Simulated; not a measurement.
# Be2O2C2, r2SCAN: a self-consistent calculation at fixed positions

Program: an electronic-structure code (development build), plane waves with its own PAW datasets. The cell is a known structure type with other elements put in, then strained and with its atoms displaced. It was generated, and needn't be a real material.

## Input

Lengths are in Å, energies in eV and positions fractional. Keys for the starting density, mixing and convergence are left out.

```yaml
crystal:
  lattice:
    - [2.909683, -0.016048, 0.010873]
    - [-0.013427, 2.380264, -0.028006]
    - [0.023531, -0.072442, 6.21913]
  atoms:
    - { symbol: Be, position: [0.260621, 0.268265, 0.107276] }
    - { symbol: Be, position: [0.734533, 0.712507, 0.894942] }
    - { symbol: O, position: [0.239107, 0.764115, 0.965202] }
    - { symbol: O, position: [0.741389, 0.237299, 0.037062] }
    - { symbol: C, position: [0.256974, 0.771555, 0.311988] }
    - { symbol: C, position: [0.758081, 0.255806, 0.684458] }
kpoints:
  mp_grid: { grid: [6, 7, 3], shift: [0.0, 0.5, 0.5] }
magnetization:
  spin_polarized: false
scf:
  occupations: { method: fermi_dirac, width: 0.0281 }
  lower_state_search: "off"
hamiltonian:
  pseudopotentials: { kind: paw }
  xc: r2scan
basis:
  ecutwfc: 500
```

## Result

- Free energy: -1810.9969 eV per cell, -301.8328 eV per atom (its zero depends on the PAW datasets)
- Energy extrapolated to zero smearing: -1810.9949 eV per cell
- Valence electrons: 24
- k-points at the start of the run: 64
- Spin: not polarised

Electrons near each atom are the smooth valence density's integral over a sphere (radii in Å: Be 1.31, O 0.95, C 1.06). The spheres may overlap, only waves up to 11 Å⁻¹ are summed, and the values aren't ionic charges.

| Atom | Electrons |
|---|---|
| Be 1 | 7.81 |
| Be 2 | 7.72 |
| O 3 | 6.19 |
| O 4 | 6.20 |
| C 5 | 3.25 |
| C 6 | 3.23 |

Long-wave Fourier components of the smooth valence density, as its integral over the cell times exp(-iG·r), in electrons:

| h k l | d, Å | Re | Im |
|---|---|---|---|
| 0 0 1 | 6.218 | 10.6 | -0.12 |
| 0 0 2 | 3.109 | 5.41 | -0.20 |
| 1 0 0 | 2.909 | -0.04 | 0.01 |
| 1 0 1 | 2.643 | -2.14 | 0.22 |
| 1 0 -1 | 2.628 | 2.06 | -0.31 |
| 0 1 0 | 2.380 | 0.63 | -0.04 |
| 0 1 -1 | 2.240 | -0.13 | 0.29 |
| 0 1 1 | 2.205 | 0.92 | -0.21 |
| 1 0 2 | 2.132 | 4.25 | 0.10 |
| 1 0 -2 | 2.117 | -4.16 | -0.08 |
| 0 0 3 | 2.073 | 7.09 | -0.03 |
| 0 1 -2 | 1.911 | 4.40 | -0.06 |
| 0 1 2 | 1.869 | -3.40 | 0.07 |
| 1 -1 0 | 1.852 | -7.14 | -0.48 |

This state isn't known to be the ground state.
